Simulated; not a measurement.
# SeCPH5, BLYP: a self-consistent calculation at fixed positions

Program: an electronic-structure code (development build), plane waves with its own PAW datasets. The system is an isolated atom, molecule or cluster in a periodic box.

## Input

Lengths are in Å, energies in eV and positions fractional. Keys for the starting density, mixing and convergence are left out.

```yaml
crystal:
  lattice:
    - [15.715077, 0.0, 0.0]
    - [0.0, 14.029408, 0.0]
    - [0.0, 0.0, 15.668669]
  atoms:
    - { symbol: Se, position: [0.391320504, 0.499738508, 0.538451811] }
    - { symbol: C, position: [0.508917946, 0.513469766, 0.529453116] }
    - { symbol: P, position: [0.533430049, 0.553127632, 0.413565167] }
    - { symbol: H, position: [0.381534632, 0.427377001, 0.617335327] }
    - { symbol: H, position: [0.528925134, 0.572622999, 0.573186127] }
    - { symbol: H, position: [0.537754344, 0.447176691, 0.540408311] }
    - { symbol: H, position: [0.525111459, 0.459669422, 0.382664673] }
    - { symbol: H, position: [0.618465368, 0.543926289, 0.426006095] }
kpoints:
  mp_grid: { grid: [1, 1, 1], shift: [0.0, 0.0, 0.0] }
magnetization:
  spin_polarized: false
scf:
  occupations: { method: fermi_dirac }
  lower_state_search: "off"
hamiltonian:
  pseudopotentials: { kind: paw }
  xc: blyp
basis:
  ecutwfc: 420
```

## Result

- Free energy: -6570.8228 eV per cell, -821.3529 eV per atom (its zero depends on the PAW datasets)
- Energy extrapolated to zero smearing: -6570.8228 eV per cell
- Valence electrons: 30
- k-points at the start of the run: 1
- Spin: not polarised

Electrons near each atom are the smooth valence density's integral over a sphere (radii in Å: Se 1.40, C 1.06, P 1.39, H 0.66). The spheres may overlap, only waves up to 11 Å⁻¹ are summed, and the values aren't ionic charges.

| Atom | Electrons |
|---|---|
| Se 1 | 15.27 |
| C 2 | 4.38 |
| P 3 | 5.07 |
| H 4 | 0.62 |
| H 5 | 0.84 |
| H 6 | 0.93 |
| H 7 | 0.76 |
| H 8 | 0.80 |

Long-wave Fourier components of the smooth valence density, as its integral over the cell times exp(-iG·r), in electrons:

| h k l | d, Å | Re | Im |
|---|---|---|---|
| 1 0 0 | 15.715 | -25.1 | -8.25 |
| 0 0 1 | 15.669 | -27.4 | 2.19 |
| 0 1 0 | 14.029 | -28.6 | 1.62 |
| 1 0 1 | 11.096 | 26.4 | 6.58 |
| 1 0 -1 | 11.096 | 19.4 | 9.31 |
| 1 1 0 | 10.466 | 23.2 | 6.56 |
| 1 -1 0 | 10.466 | 24.7 | 9.69 |
| 0 1 1 | 10.452 | 27.0 | -3.69 |
| 0 1 -1 | 10.452 | 25.4 | 0.86 |
| 1 1 1 | 8.703 | -25.3 | -4.96 |
| 1 1 -1 | 8.703 | -17.2 | -7.97 |
| 1 -1 1 | 8.703 | -25.1 | -7.75 |
| 1 -1 -1 | 8.703 | -19.9 | -10.6 |
| 2 0 0 | 7.857 | 13.3 | 11.6 |

This state isn't known to be the ground state.
